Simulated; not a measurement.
# Hf4CuSi4, PBE: a self-consistent calculation at fixed positions

Program: an electronic-structure code (development build), plane waves with its own PAW datasets. The cell is strained, with displaced atoms. It was generated, and needn't be a real material.

## Input

Lengths are in Å, energies in eV and positions fractional. Keys for the starting density, mixing and convergence are left out.

```yaml
crystal:
  lattice:
    - [0.000838, 3.811694, 0.014033]
    - [4.908771, -1.904764, -0.005925]
    - [-1.925906, 1.874974, -8.237848]
  atoms:
    - { symbol: Hf, position: [0.116793, 0.848715, 0.628393] }
    - { symbol: Hf, position: [0.89926, 0.166225, 0.382471] }
    - { symbol: Hf, position: [0.755761, 0.328036, 0.833098] }
    - { symbol: Hf, position: [0.235067, 0.670261, 0.169052] }
    - { symbol: Cu, position: [0.021127, 0.010477, 0.000408] }
    - { symbol: Si, position: [0.376489, 0.392156, 0.624672] }
    - { symbol: Si, position: [0.644968, 0.621046, 0.381437] }
    - { symbol: Si, position: [0.469285, 0.752801, 0.837008] }
    - { symbol: Si, position: [0.526576, 0.217992, 0.144667] }
kpoints:
  mp_grid: { grid: [5, 4, 3], shift: [0.5, 0.0, 0.0] }
magnetization:
  spin_polarized: false
scf:
  occupations: { method: fermi_dirac }
  lower_state_search: "off"
hamiltonian:
  pseudopotentials: { kind: paw }
  xc: pbe
basis:
  ecutwfc: 420
```

## Result

- Free energy: -72060.0122 eV per cell, -8006.6680 eV per atom (its zero depends on the PAW datasets)
- Energy extrapolated to zero smearing: -72059.9633 eV per cell
- Valence electrons: 139
- k-points at the start of the run: 31
- Spin: not polarised

Electrons near each atom are the smooth valence density's integral over a sphere (radii in Å: Hf 1.40, Cu 1.40, Si 1.40). The spheres may overlap, only waves up to 11 Å⁻¹ are summed, and the values aren't ionic charges.

| Atom | Electrons |
|---|---|
| Hf 1 | 24.06 |
| Hf 2 | 24.00 |
| Hf 3 | 24.02 |
| Hf 4 | 23.99 |
| Cu 5 | 18.82 |
| Si 6 | 3.86 |
| Si 7 | 3.71 |
| Si 8 | 3.81 |
| Si 9 | 3.71 |

Long-wave Fourier components of the smooth valence density, as its integral over the cell times exp(-iG·r), in electrons:

| h k l | d, Å | Re | Im |
|---|---|---|---|
| 0 0 1 | 8.244 | 6.32 | 1.31 |
| 0 1 0 | 4.780 | 16.7 | -2.14 |
| 0 1 -1 | 4.617 | -13.2 | -1.56 |
| 0 0 2 | 4.122 | -5.21 | -0.05 |
| 0 1 1 | 3.779 | -0.70 | 1.35 |
| 0 1 -2 | 3.547 | -30.7 | -2.06 |
| 1 0 0 | 3.527 | 42.3 | -3.40 |
| 1 -1 1 | 3.520 | 36.2 | -2.07 |
| 1 -1 0 | 3.409 | -20.8 | -1.84 |
| 1 0 1 | 3.397 | -18.7 | -2.77 |
| 1 0 -1 | 3.107 | 9.43 | -0.09 |
| 1 -1 2 | 3.088 | 7.25 | 1.65 |
| 1 -1 -1 | 2.877 | -33.8 | -2.57 |
| 1 0 2 | 2.859 | -36.6 | 0.32 |

This state isn't known to be the ground state.
